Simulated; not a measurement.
# Cl12Ni4Be, r2SCAN: a self-consistent calculation at fixed positions

Program: an electronic-structure code (development build), plane waves with its own PAW datasets. The cell is a crystal's, with a point defect. It was generated, and needn't be a real material.

## Input

Lengths are in Å, energies in eV and positions fractional. Keys for the starting density, mixing and convergence are left out.

```yaml
crystal:
  lattice:
    - [-3.543708, 4.923629, 0.028317]
    - [3.4175, -0.029316, 10.57004]
    - [3.427959, 4.841625, -0.017305]
  atoms:
    - { symbol: Cl, position: [0.265627, 0.077312, 0.451385] }
    - { symbol: Cl, position: [0.792517, 0.076104, 0.981844] }
    - { symbol: Cl, position: [0.975038, 0.428242, 0.793713] }
    - { symbol: Cl, position: [0.448016, 0.421574, 0.282645] }
    - { symbol: Cl, position: [0.721177, 0.930628, 0.557191] }
    - { symbol: Cl, position: [0.206449, 0.926049, 0.025338] }
    - { symbol: Cl, position: [0.028558, 0.575912, 0.210152] }
    - { symbol: Cl, position: [0.564302, 0.573861, 0.719342] }
    - { symbol: Ni, position: [0.040534, 0.083705, 0.211172] }
    - { symbol: Ni, position: [0.199307, 0.416597, 0.050178] }
    - { symbol: Ni, position: [0.966777, 0.919865, 0.788048] }
    - { symbol: Ni, position: [0.799151, 0.582519, 0.96043] }
    - { symbol: Cl, position: [0.342748, 0.24696, 0.91724] }
    - { symbol: Cl, position: [0.90391, 0.244508, 0.338496] }
    - { symbol: Cl, position: [0.657597, 0.7509, 0.095835] }
    - { symbol: Cl, position: [0.093634, 0.747943, 0.645656] }
    - { symbol: Be, position: [0.275033, 0.611356, 0.380109] }
kpoints:
  mp_grid: { grid: [3, 2, 4], shift: [0.0, 0.0, 0.0] }
magnetization:
  spin_polarized: false
scf:
  occupations: { method: fermi_dirac }
  lower_state_search: "off"
hamiltonian:
  pseudopotentials: { kind: paw }
  xc: r2scan
basis:
  ecutwfc: 500
```

## Result

- Free energy: -36487.9062 eV per cell, -2146.3474 eV per atom (its zero depends on the PAW datasets)
- Energy extrapolated to zero smearing: -36487.5150 eV per cell
- Valence electrons: 158
- k-points at the start of the run: 14
- Spin: not polarised

Electrons near each atom are the smooth valence density's integral over a sphere (radii in Å: Cl 1.28, Ni 1.38, Be 1.31). The spheres may overlap, only waves up to 11 Å⁻¹ are summed, and the values aren't ionic charges.

| Atom | Electrons |
|---|---|
| Cl 1 | 6.17 |
| Cl 2 | 6.14 |
| Cl 3 | 6.19 |
| Cl 4 | 6.18 |
| Cl 5 | 6.15 |
| Cl 6 | 6.16 |
| Cl 7 | 6.30 |
| Cl 8 | 6.19 |
| Ni 9 | 17.58 |
| Ni 10 | 17.43 |
| Ni 11 | 17.43 |
| Ni 12 | 17.49 |
| Cl 13 | 6.17 |
| Cl 14 | 6.20 |
| Cl 15 | 6.23 |
| Cl 16 | 6.22 |
| Be 17 | 1.30 |

Long-wave Fourier components of the smooth valence density, as its integral over the cell times exp(-iG·r), in electrons:

| h k l | d, Å | Re | Im |
|---|---|---|---|
| 0 1 0 | 10.592 | -0.75 | 0.23 |
| 1 0 0 | 5.554 | 46.6 | -1.42 |
| 1 -1 0 | 5.521 | 42.2 | 0.23 |
| 0 0 1 | 5.436 | 42.3 | -2.33 |
| 0 1 1 | 5.411 | -43.6 | 0.32 |
| 0 2 0 | 5.296 | 37.0 | -2.43 |
| 1 0 1 | 4.882 | -1.00 | 0.67 |
| 1 1 0 | 4.479 | -2.72 | -0.38 |
| 1 1 1 | 4.437 | -33.0 | -0.83 |
| 1 -1 1 | 4.430 | 32.9 | -0.84 |
| 1 -2 0 | 4.427 | -1.31 | 1.20 |
| 0 1 -1 | 4.413 | 3.57 | -2.03 |
| 0 2 1 | 4.373 | -3.54 | 1.81 |
| 1 2 1 | 3.593 | 0.24 | 0.95 |

This state isn't known to be the ground state.
